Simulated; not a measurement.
# IrCo3Pb, a composed functional: a self-consistent calculation at fixed positions

Program: an electronic-structure code (development build), plane waves with its own PAW datasets. The cell is a known structure type with other elements put in, at an estimated volume. It was generated, and needn't be a real material.

## Input

Lengths are in Å, energies in eV and positions fractional. Keys for the starting density, mixing and convergence are left out.

```yaml
crystal:
  lattice:
    - [4.191537, 0.0, 0.0]
    - [0.0, 4.191537, 0.0]
    - [0.0, 0.0, 4.191537]
  atoms:
    - { symbol: Ir, position: [0.0, 0.0, 0.0], spin: 1.0 }
    - { symbol: Co, position: [0.0, 0.5, 0.5], spin: 3.0 }
    - { symbol: Co, position: [0.5, 0.0, 0.5], spin: 3.0 }
    - { symbol: Co, position: [0.5, 0.5, 0.0], spin: 3.0 }
    - { symbol: Pb, position: [0.5, 0.5, 0.5] }
kpoints:
  mp_grid: { grid: [4, 4, 4], shift: [0, 0, 0] }
magnetization:
  spin_polarized: true
scf:
  occupations: { method: fermi_dirac, width: 0.0159 }
hamiltonian:
  pseudopotentials: { kind: paw }
  xc:
    exchange: pbe
    correlation: pbe
    exx: { coeff: 0.351, omega: 0.127 }
basis:
  ecutwfc: 420
```

## Result

- Free energy: -39207.5690 eV per cell, -7841.5138 eV per atom (its zero depends on the PAW datasets)
- Energy extrapolated to zero smearing: -39207.5687 eV per cell
- Valence electrons: 82
- k-points at the start of the run: 10
- Spin: collinear
- Total spin moment of the cell: about 6.5 μB

Electrons near each atom are the smooth valence density's integral over a sphere (radii in Å: Ir 1.40, Co 1.39, Pb 1.40). The spheres may overlap, only waves up to 11 Å⁻¹ are summed, and the values aren't ionic charges. The spin moments are the program's own, from other spheres that don't overlap.

| Atom | Electrons | Spin moment, μB |
|---|---|---|
| Ir 1 | 15.59 | 1.07 |
| Co 2 | 17.33 | 1.81 |
| Co 3 | 17.33 | 1.81 |
| Co 4 | 17.33 | 1.81 |
| Pb 5 | 14.06 | -0.01 |

Long-wave Fourier components of the smooth valence density, as its integral over the cell times exp(-iG·r), in electrons:

| h k l | d, Å | Re | Im |
|---|---|---|---|
| 0 0 1 | 4.191 | -11.4 | 0.00 |
| 0 1 0 | 4.191 | -11.4 | 0.00 |
| 1 0 0 | 4.191 | -11.4 | 0.00 |
| 0 1 1 | 2.964 | 4.69 | 0.00 |
| 0 1 -1 | 2.964 | 4.71 | 0.00 |
| 1 0 1 | 2.964 | 4.69 | 0.00 |
| 1 0 -1 | 2.964 | 4.71 | 0.00 |
| 1 1 0 | 2.964 | 4.71 | 0.00 |
| 1 -1 0 | 2.964 | 4.69 | 0.00 |
| 1 1 1 | 2.420 | 35.2 | 0.00 |
| 1 1 -1 | 2.420 | 35.4 | 0.00 |
| 1 -1 1 | 2.420 | 35.2 | 0.00 |
| 1 -1 -1 | 2.420 | 35.2 | 0.00 |
| 0 0 2 | 2.096 | 40.8 | 0.00 |

This state isn't known to be the ground state.
